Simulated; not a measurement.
# RhMn3N, HSE06: a self-consistent calculation at fixed positions

Program: an electronic-structure code (development build), plane waves with its own PAW datasets. The cell is a known structure type with other elements put in, then strained and with its atoms displaced. It was generated, and needn't be a real material.

## Input

Lengths are in Å, energies in eV and positions fractional. Keys for the starting density, mixing and convergence are left out.

```yaml
crystal:
  lattice:
    - [3.984555, 0.05134, 0.033644]
    - [0.05134, 4.04994, 0.037918]
    - [0.033644, 0.037918, 3.871476]
  atoms:
    - { symbol: Rh, position: [0.993539, 0.0035, 0.001896], spin: 1.0 }
    - { symbol: Mn, position: [0.993644, 0.495538, 0.500887], spin: 4.5 }
    - { symbol: Mn, position: [0.508598, 0.002137, 0.512495], spin: 4.5 }
    - { symbol: Mn, position: [0.491133, 0.500244, 0.994661], spin: 4.5 }
    - { symbol: "N", position: [0.501181, 0.487382, 0.49279], spin: 0.0 }
kpoints:
  mp_grid: { grid: [3, 3, 3], shift: [0, 0, 0] }
magnetization:
  spin_polarized: true
scf:
  occupations: { method: fermi_dirac }
hamiltonian:
  pseudopotentials: { kind: paw }
  xc: hse06
basis:
  ecutwfc: 420
```

## Result

The hybrid ran on the mesh above. Its free energy and density were then corrected to a 5×5×5 mesh, by adding the change that a PBE run showed between the two meshes.

- Free energy: -18484.6529 eV per cell, -3696.9306 eV per atom (its zero depends on the PAW datasets)
- Valence electrons: 67
- k-points at the start of the run: 14
- Spin: collinear
- Total spin moment of the cell: about 4.8 μB

Electrons near each atom are the smooth valence density's integral over a sphere (radii in Å: Rh 1.40, Mn 1.40, N 1.02). The spheres may overlap, only waves up to 11 Å⁻¹ are summed, and the values aren't ionic charges. The spin moments are the program's own, from other spheres that don't overlap.

| Atom | Electrons | Spin moment, μB |
|---|---|---|
| Rh 1 | 16.32 | 0.65 |
| Mn 2 | 14.66 | 3.55 |
| Mn 3 | 14.60 | 3.57 |
| Mn 4 | 14.82 | -3.31 |
| N 5 | 5.20 | -0.05 |

Long-wave Fourier components of the smooth valence density, as its integral over the cell times exp(-iG·r), in electrons:

| h k l | d, Å | Re | Im |
|---|---|---|---|
| 0 1 0 | 4.048 | -2.90 | -1.09 |
| 1 0 0 | 3.983 | -2.88 | 1.02 |
| 0 0 1 | 3.870 | -2.81 | 1.06 |
| 1 1 0 | 2.876 | 3.56 | 0.98 |
| 0 1 1 | 2.824 | 3.52 | 0.90 |
| 1 -1 0 | 2.804 | 3.34 | 1.20 |
| 1 0 1 | 2.799 | 3.40 | -2.12 |
| 0 1 -1 | 2.772 | 3.42 | 0.04 |
| 1 0 -1 | 2.753 | 3.34 | -0.08 |
| 1 1 1 | 2.337 | 31.4 | -0.22 |
| 1 1 -1 | 2.281 | 30.8 | 1.06 |
| 1 -1 -1 | 2.272 | 30.7 | 1.61 |
| 1 -1 1 | 2.269 | 30.6 | 0.33 |
| 0 2 0 | 2.024 | 31.7 | 0.24 |

This state isn't known to be the ground state.
